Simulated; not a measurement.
# Cl4F12, PBE: a self-consistent calculation at fixed positions

Program: an electronic-structure code (development build), plane waves with its own PAW datasets. The cell is strained, with displaced atoms. It was generated, and needn't be a real material.

## Input

Lengths are in Å, energies in eV and positions fractional. Keys for the starting density, mixing and convergence are left out.

```yaml
crystal:
  lattice:
    - [8.776505, 0.020643, 0.031463]
    - [0.014254, 6.039197, 0.045206]
    - [0.016124, 0.033552, 4.380082]
  atoms:
    - { symbol: Cl, position: [0.148869, 0.255489, 0.390374] }
    - { symbol: Cl, position: [0.328851, 0.758201, 0.918629] }
    - { symbol: Cl, position: [0.679101, 0.220021, 0.12024] }
    - { symbol: Cl, position: [0.826396, 0.743408, 0.641787] }
    - { symbol: F, position: [0.047301, 0.272846, 0.113882] }
    - { symbol: F, position: [0.443003, 0.741212, 0.586096] }
    - { symbol: F, position: [0.535038, 0.246168, 0.403546] }
    - { symbol: F, position: [0.956907, 0.735338, 0.899219] }
    - { symbol: F, position: [0.144154, 0.536607, 0.327006] }
    - { symbol: F, position: [0.338511, 0.472041, 0.884543] }
    - { symbol: F, position: [0.646441, 0.974733, 0.1456] }
    - { symbol: F, position: [0.856989, 0.029636, 0.640518] }
    - { symbol: F, position: [0.865055, 0.463894, 0.632591] }
    - { symbol: F, position: [0.664091, 0.516409, 0.150992] }
    - { symbol: F, position: [0.347121, 0.021558, 0.884193] }
    - { symbol: F, position: [0.1466, 0.944645, 0.362423] }
kpoints:
  mp_grid: { grid: [2, 3, 4], shift: [0.0, 0.0, 0.5] }
magnetization:
  spin_polarized: false
scf:
  occupations: { method: fermi_dirac }
  lower_state_search: "off"
hamiltonian:
  pseudopotentials: { kind: paw }
  xc: pbe
basis:
  ecutwfc: 420
```

## Result

- Free energy: -13992.6359 eV per cell, -874.5397 eV per atom (its zero depends on the PAW datasets)
- Energy extrapolated to zero smearing: -13992.6358 eV per cell
- Valence electrons: 112
- k-points at the start of the run: 12
- Spin: not polarised

Electrons near each atom are the smooth valence density's integral over a sphere (radii in Å: Cl 1.28, F 0.96). The spheres may overlap, only waves up to 11 Å⁻¹ are summed, and the values aren't ionic charges.

| Atom | Electrons |
|---|---|
| Cl 1 | 7.25 |
| Cl 2 | 7.01 |
| Cl 3 | 7.28 |
| Cl 4 | 7.01 |
| F 5 | 6.84 |
| F 6 | 6.60 |
| F 7 | 6.60 |
| F 8 | 6.72 |
| F 9 | 6.69 |
| F 10 | 6.68 |
| F 11 | 6.86 |
| F 12 | 6.67 |
| F 13 | 6.68 |
| F 14 | 6.65 |
| F 15 | 6.77 |
| F 16 | 6.60 |

Long-wave Fourier components of the smooth valence density, as its integral over the cell times exp(-iG·r), in electrons:

| h k l | d, Å | Re | Im |
|---|---|---|---|
| 1 0 0 | 8.776 | 2.85 | -0.90 |
| 0 1 0 | 6.039 | -1.17 | 0.88 |
| 1 1 0 | 4.986 | -0.67 | 0.98 |
| 1 -1 0 | 4.964 | -5.50 | 0.67 |
| 2 0 0 | 4.388 | -3.68 | 0.97 |
| 0 0 1 | 4.380 | 1.70 | -3.54 |
| 1 0 1 | 3.930 | -7.09 | -0.71 |
| 1 0 -1 | 3.908 | -4.84 | -2.84 |
| 0 1 1 | 3.571 | -17.2 | 1.35 |
| 2 1 0 | 3.558 | -17.4 | -2.13 |
| 2 -1 0 | 3.542 | 16.2 | 1.27 |
| 0 1 -1 | 3.520 | 15.6 | -0.32 |
| 1 1 1 | 3.318 | -1.89 | 1.38 |
| 1 -1 -1 | 3.298 | -2.52 | -2.29 |

This state isn't known to be the ground state.
